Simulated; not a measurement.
# LuGe3, a composed functional: a self-consistent calculation at fixed positions

Program: an electronic-structure code (development build), plane waves with its own PAW datasets. The cell is a known structure type with other elements put in, at an estimated volume. It was generated, and needn't be a real material.

## Input

Lengths are in Å, energies in eV and positions fractional. Keys for the starting density, mixing and convergence are left out.

```yaml
crystal:
  lattice:
    - [4.255115, 0.0, 0.0]
    - [0.0, 4.255115, 0.0]
    - [0.0, 0.0, 4.255115]
  atoms:
    - { symbol: Lu, position: [0.0, 0.0, 0.0] }
    - { symbol: Ge, position: [0.0, 0.5, 0.5] }
    - { symbol: Ge, position: [0.5, 0.0, 0.5] }
    - { symbol: Ge, position: [0.5, 0.5, 0.0] }
kpoints:
  mp_grid: { grid: [4, 4, 4], shift: [0.5, 0.5, 0.5] }
magnetization:
  spin_polarized: false
scf:
  occupations: { method: fermi_dirac }
  lower_state_search: "off"
hamiltonian:
  pseudopotentials: { kind: paw }
  xc: { exchange: r2scan, correlation: pbesol }
basis:
  ecutwfc: 500
```

## Result

- Free energy: -27681.0116 eV per cell, -6920.2529 eV per atom (its zero depends on the PAW datasets)
- Energy extrapolated to zero smearing: -27680.9709 eV per cell
- Valence electrons: 67
- k-points at the start of the run: 4
- Spin: not polarised

Electrons near each atom are the smooth valence density's integral over a sphere (radii in Å: Lu 1.40, Ge 1.40). The spheres may overlap, only waves up to 11 Å⁻¹ are summed, and the values aren't ionic charges.

| Atom | Electrons |
|---|---|
| Lu 1 | 22.79 |
| Ge 2 | 12.82 |
| Ge 3 | 12.82 |
| Ge 4 | 12.82 |

Long-wave Fourier components of the smooth valence density, as the integral over the cell of the density times exp(-iG·r), in electrons:

| h k l | d, Å | Re | Im |
|---|---|---|---|
| 0 0 1 | 4.255 | 8.85 | 0.00 |
| 0 1 0 | 4.255 | 8.85 | 0.00 |
| 1 0 0 | 4.255 | 8.85 | 0.00 |
| 0 1 1 | 3.009 | 7.42 | 0.00 |
| 0 1 -1 | 3.009 | 7.42 | 0.00 |
| 1 0 1 | 3.009 | 7.42 | 0.00 |
| 1 0 -1 | 3.009 | 7.42 | 0.00 |
| 1 1 0 | 3.009 | 7.42 | 0.00 |
| 1 -1 0 | 3.009 | 7.42 | 0.00 |
| 1 1 1 | 2.457 | 40.5 | 0.00 |
| 1 1 -1 | 2.457 | 40.5 | 0.00 |
| 1 -1 1 | 2.457 | 40.5 | 0.00 |
| 1 -1 -1 | 2.457 | 40.5 | 0.00 |
| 0 0 2 | 2.128 | 36.2 | 0.00 |

This state isn't known to be the ground state.
